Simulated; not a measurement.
# Pt3Ho, HSE06: a self-consistent calculation at fixed positions

Program: an electronic-structure code (development build), plane waves with its own PAW datasets. The cell is a known structure type with other elements put in, at an estimated volume. It was generated, and needn't be a real material.

## Input

Lengths are in Å, energies in eV and positions fractional. Keys for the starting density, mixing and convergence are left out.

```yaml
crystal:
  lattice:
    - [4.057085, 0.0, 0.0]
    - [0.0, 4.057085, 0.0]
    - [0.0, 0.0, 4.057085]
  atoms:
    - { symbol: Pt, position: [0.0, 0.5, 0.5] }
    - { symbol: Pt, position: [0.5, 0.0, 0.5] }
    - { symbol: Pt, position: [0.5, 0.5, 0.0] }
    - { symbol: Ho, position: [0.0, 0.0, 0.0] }
kpoints:
  mp_grid: { grid: [3, 3, 3], shift: [0, 0, 0] }
magnetization:
  spin_polarized: false
scf:
  occupations: { method: fermi_dirac }
hamiltonian:
  pseudopotentials: { kind: paw }
  xc: hse06
basis:
  ecutwfc: 420
```

## Result

The hybrid ran on the mesh above. Its free energy and density were then corrected to a 5×5×5 mesh, by adding the change that a PBE run showed between the two meshes.

- Free energy: -48894.4787 eV per cell, -12223.6197 eV per atom (its zero depends on the PAW datasets)
- Valence electrons: 75
- Spin: not polarised

Electrons near each atom are the smooth valence density's integral over a sphere (radii in Å: Pt 1.40, Ho 1.40). The spheres may overlap, only waves up to 11 Å⁻¹ are summed, and the values aren't ionic charges.

| Atom | Electrons |
|---|---|
| Pt 1 | 17.08 |
| Pt 2 | 17.08 |
| Pt 3 | 17.08 |
| Ho 4 | 19.07 |

Long-wave Fourier components of the smooth valence density, as its integral over the cell times exp(-iG·r), in electrons:

| h k l | d, Å | Re | Im |
|---|---|---|---|
| 0 0 1 | 4.057 | 2.45 | 0.00 |
| 0 1 0 | 4.057 | 2.46 | 0.00 |
| 1 0 0 | 4.057 | 2.45 | 0.00 |
| 0 1 1 | 2.869 | 2.58 | 0.00 |
| 0 1 -1 | 2.869 | 2.58 | 0.00 |
| 1 0 1 | 2.869 | 2.56 | 0.00 |
| 1 0 -1 | 2.869 | 2.56 | 0.00 |
| 1 1 0 | 2.869 | 2.58 | 0.00 |
| 1 -1 0 | 2.869 | 2.58 | 0.00 |
| 1 1 1 | 2.342 | 35.4 | 0.00 |
| 1 1 -1 | 2.342 | 35.4 | 0.00 |
| 1 -1 1 | 2.342 | 35.4 | 0.00 |
| 1 -1 -1 | 2.342 | 35.4 | 0.00 |
| 0 0 2 | 2.029 | 29.0 | 0.00 |

This state isn't known to be the ground state.
